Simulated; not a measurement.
# LuNi2O4, r2SCAN with spin-orbit coupling: a self-consistent calculation at fixed positions

Program: an electronic-structure code (development build), plane waves with its own PAW datasets. The cell is a known structure type with other elements put in, at an estimated volume. It was generated, and needn't be a real material.

## Input

Lengths are in Å, energies in eV and positions fractional. Keys for the starting density, mixing and convergence are left out.

```yaml
crystal:
  lattice:
    - [3.377633, 0.0, 0.0]
    - [-1.688817, 2.925119, 0.0]
    - [0.0, -1.950076, 8.272452]
  atoms:
    - { symbol: Lu, position: [0.0, 0.0, 0.0] }
    - { symbol: Ni, position: [0.21518, 0.43036, 0.64554], spin: 2, spin_axis: [1.0, 0.0, 0.0] }
    - { symbol: Ni, position: [0.78482, 0.56964, 0.35446], spin: 2, spin_axis: [1.0, 0.0, 0.0] }
    - { symbol: O, position: [0.1281, 0.2562, 0.3843] }
    - { symbol: O, position: [0.8719, 0.7438, 0.6157] }
    - { symbol: O, position: [0.2926, 0.5852, 0.8778] }
    - { symbol: O, position: [0.7074, 0.4148, 0.1222] }
kpoints:
  mp_grid: { grid: [6, 6, 2], shift: [0.0, 0.0, 0.5] }
magnetization:
  noncollinear: true
  spin_orbit: true
scf:
  occupations: { method: fermi_dirac }
hamiltonian:
  pseudopotentials: { kind: paw_fr }
  xc: r2scan
basis:
  ecutwfc: 500
```

## Result

- Free energy: -28683.8443 eV per cell, -4097.6920 eV per atom (its zero depends on the PAW datasets)
- Energy extrapolated to zero smearing: -28683.8002 eV per cell
- Valence electrons: 85
- k-points at the start of the run: 21
- Spin: spinor wavefunctions
- Total spin moment of the cell: about (4.4, 0.0, 0.0) μB

Electrons near each atom are the smooth valence density's integral over a sphere (radii in Å: Lu 1.40, Ni 1.38, O 0.95). The spheres may overlap, only waves up to 11 Å⁻¹ are summed, and the values aren't ionic charges. The spin moments are the program's own, under a smooth weight round each atom that overlaps its neighbours', so an atom can show some of a neighbour's spin and they needn't add up to the total.

| Atom | Electrons | Spin moment (x, y, z), μB |
|---|---|---|
| Lu 1 | 23.21 | 0.01, 0.00, 0.00 |
| Ni 2 | 17.78 | 1.75, 0.00, 0.00 |
| Ni 3 | 17.78 | 1.75, 0.00, 0.00 |
| O 4 | 5.69 | 0.54, 0.00, 0.00 |
| O 5 | 5.69 | 0.54, 0.00, 0.00 |
| O 6 | 5.82 | 0.13, 0.00, 0.00 |
| O 7 | 5.82 | 0.13, 0.00, 0.00 |

Long-wave Fourier components of the smooth valence density, as its integral over the cell times exp(-iG·r), in electrons:

| h k l | d, Å | Re | Im |
|---|---|---|---|
| 0 0 1 | 8.273 | 2.25 | 0.00 |
| 0 0 2 | 4.136 | 13.9 | 0.00 |
| 0 1 -1 | 2.905 | 26.4 | 0.00 |
| 1 0 0 | 2.905 | 26.4 | 0.00 |
| 1 -1 0 | 2.905 | 26.4 | 0.00 |
| 0 1 0 | 2.847 | -15.0 | 0.00 |
| 1 0 -1 | 2.847 | -15.0 | 0.00 |
| 1 -1 1 | 2.847 | -15.0 | 0.00 |
| 0 0 3 | 2.757 | 39.2 | 0.00 |
| 0 1 -2 | 2.646 | 27.9 | 0.00 |
| 1 0 1 | 2.646 | 27.9 | 0.00 |
| 1 -1 -1 | 2.646 | 27.9 | 0.00 |
| 0 1 1 | 2.520 | 24.4 | 0.00 |
| 1 0 -2 | 2.520 | 24.4 | 0.00 |

This state isn't known to be the ground state.
